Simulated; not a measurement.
# PBO4, a composed functional: a self-consistent calculation at fixed positions

Program: an electronic-structure code (development build), plane waves with its own PAW datasets. The cell is a known structure type with other elements put in, at an estimated volume. It was generated, and needn't be a real material.

## Input

Lengths are in Å, energies in eV and positions fractional. Keys for the starting density, mixing and convergence are left out.

```yaml
crystal:
  lattice:
    - [0.0, 4.349582, 0.0]
    - [4.349582, 0.0, 0.0]
    - [2.174791, 2.174791, -3.315361]
  atoms:
    - { symbol: P, position: [0.0, 0.0, 0.0] }
    - { symbol: B, position: [0.75, 0.25, 0.5] }
    - { symbol: O, position: [0.4, 0.3, 0.72] }
    - { symbol: O, position: [0.7, 0.12, 0.28] }
    - { symbol: O, position: [0.88, 0.98, 0.72] }
    - { symbol: O, position: [0.02, 0.6, 0.28] }
kpoints:
  mp_grid: { grid: [5, 5, 5], shift: [0.0, 0.0, 0.5] }
magnetization:
  spin_polarized: false
scf:
  occupations: { method: fermi_dirac, width: 0.0101 }
  lower_state_search: "off"
hamiltonian:
  pseudopotentials: { kind: paw }
  xc: { exchange: { slater: 0.63, rpw86: 0.37 }, correlation: pbe }
basis:
  ecutwfc: 420
```

## Result

- Free energy: -3113.7791 eV per cell, -518.9632 eV per atom (its zero depends on the PAW datasets)
- Energy extrapolated to zero smearing: -3113.7791 eV per cell
- Valence electrons: 32
- k-points at the start of the run: 21
- Spin: not polarised

Electrons near each atom are the smooth valence density's integral over a sphere (radii in Å: P 1.39, B 1.15, O 0.95). The spheres may overlap, only waves up to 11 Å⁻¹ are summed, and the values aren't ionic charges.

| Atom | Electrons |
|---|---|
| P 1 | 8.10 |
| B 2 | 5.26 |
| O 3 | 5.92 |
| O 4 | 5.92 |
| O 5 | 5.92 |
| O 6 | 5.92 |

Long-wave Fourier components of the smooth valence density, as its integral over the cell times exp(-iG·r), in electrons:

| h k l | d, Å | Re | Im |
|---|---|---|---|
| 0 1 0 | 3.637 | 5.01 | -5.97 |
| 0 1 1 | 3.637 | 5.01 | 5.97 |
| 1 0 0 | 3.637 | 5.01 | 5.97 |
| 1 0 1 | 3.637 | 5.01 | -5.97 |
| 0 0 1 | 3.315 | -3.02 | 0.00 |
| 1 1 1 | 3.076 | -0.21 | 0.00 |
| 1 -1 0 | 3.076 | -0.21 | 0.00 |
| 1 1 0 | 2.255 | 1.35 | 11.7 |
| 1 1 2 | 2.255 | 1.35 | -11.7 |
| 1 -1 1 | 2.255 | 1.35 | 11.7 |
| 1 -1 -1 | 2.255 | 1.35 | -11.7 |
| 0 2 1 | 2.175 | -8.33 | 0.00 |
| 2 0 1 | 2.175 | -8.33 | 0.00 |
| 0 1 2 | 1.970 | -2.21 | 1.33 |

This state isn't known to be the ground state.
